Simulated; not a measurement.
# Ir2Sn8Li2, r2SCAN: a self-consistent calculation at fixed positions

Program: an electronic-structure code (development build), plane waves with its own PAW datasets. The cell is strained, with displaced atoms. It was generated, and needn't be a real material.

## Input

Lengths are in Å, energies in eV and positions fractional. Keys for the starting density, mixing and convergence are left out.

```yaml
crystal:
  lattice:
    - [-0.019258, 6.662659, -0.059004]
    - [6.401398, -0.019258, -0.019448]
    - [3.207791, 3.372433, -5.732846]
  atoms:
    - { symbol: Ir, position: [0.247717, 0.249463, 0.509515] }
    - { symbol: Ir, position: [0.75227, 0.756833, 0.504114] }
    - { symbol: Sn, position: [0.698556, 0.5388, 0.259391] }
    - { symbol: Sn, position: [0.518075, 0.059958, 0.27381] }
    - { symbol: Sn, position: [0.029137, 0.223988, 0.277524] }
    - { symbol: Sn, position: [0.182544, 0.70438, 0.285472] }
    - { symbol: Sn, position: [0.820323, 0.304816, 0.714851] }
    - { symbol: Sn, position: [0.980365, 0.795387, 0.731028] }
    - { symbol: Sn, position: [0.455743, 0.987041, 0.732701] }
    - { symbol: Sn, position: [0.277683, 0.469292, 0.742293] }
    - { symbol: Li, position: [0.96886, 0.029809, 0.001456] }
    - { symbol: Li, position: [0.505667, 0.470028, 0.005676] }
kpoints:
  mp_grid: { grid: [3, 3, 3], shift: [0.5, 0.5, 0.5] }
magnetization:
  spin_polarized: false
scf:
  occupations: { method: fermi_dirac, width: 0.0213 }
  lower_state_search: "off"
hamiltonian:
  pseudopotentials: { kind: paw }
  xc: r2scan
basis:
  ecutwfc: 500
```

## Result

- Free energy: -72619.0956 eV per cell, -6051.5913 eV per atom (its zero depends on the PAW datasets)
- Energy extrapolated to zero smearing: -72619.0915 eV per cell
- Valence electrons: 152
- k-points at the start of the run: 14
- Spin: not polarised

Electrons near each atom are the smooth valence density's integral over a sphere (radii in Å: Ir 1.40, Sn 1.40, Li 1.40). The spheres may overlap, only waves up to 11 Å⁻¹ are summed, and the values aren't ionic charges.

| Atom | Electrons |
|---|---|
| Ir 1 | 16.28 |
| Ir 2 | 16.01 |
| Sn 3 | 12.29 |
| Sn 4 | 12.36 |
| Sn 5 | 12.32 |
| Sn 6 | 12.33 |
| Sn 7 | 12.38 |
| Sn 8 | 12.34 |
| Sn 9 | 12.29 |
| Sn 10 | 12.32 |
| Li 11 | 2.91 |
| Li 12 | 2.91 |

Long-wave Fourier components of the smooth valence density, as its integral over the cell times exp(-iG·r), in electrons:

| h k l | d, Å | Re | Im |
|---|---|---|---|
| 1 0 1 | 5.795 | 0.63 | 3.30 |
| 1 0 0 | 5.706 | 4.67 | -2.49 |
| 0 0 1 | 5.693 | -37.0 | 1.30 |
| 0 1 1 | 5.594 | -1.93 | 1.62 |
| 0 1 0 | 5.566 | -1.66 | -3.78 |
| 1 -1 0 | 4.630 | 6.49 | -3.24 |
| 1 1 1 | 4.602 | 10.7 | -1.22 |
| 1 1 2 | 3.608 | -17.1 | 1.25 |
| 1 -1 1 | 3.606 | -16.7 | -0.36 |
| 1 -1 -1 | 3.578 | -12.3 | 0.46 |
| 1 1 0 | 3.550 | -20.5 | 1.28 |
| 2 0 1 | 3.331 | -8.65 | -1.92 |
| 1 0 2 | 3.323 | 2.21 | 2.71 |
| 0 1 2 | 3.273 | 0.05 | 1.61 |

This state isn't known to be the ground state.
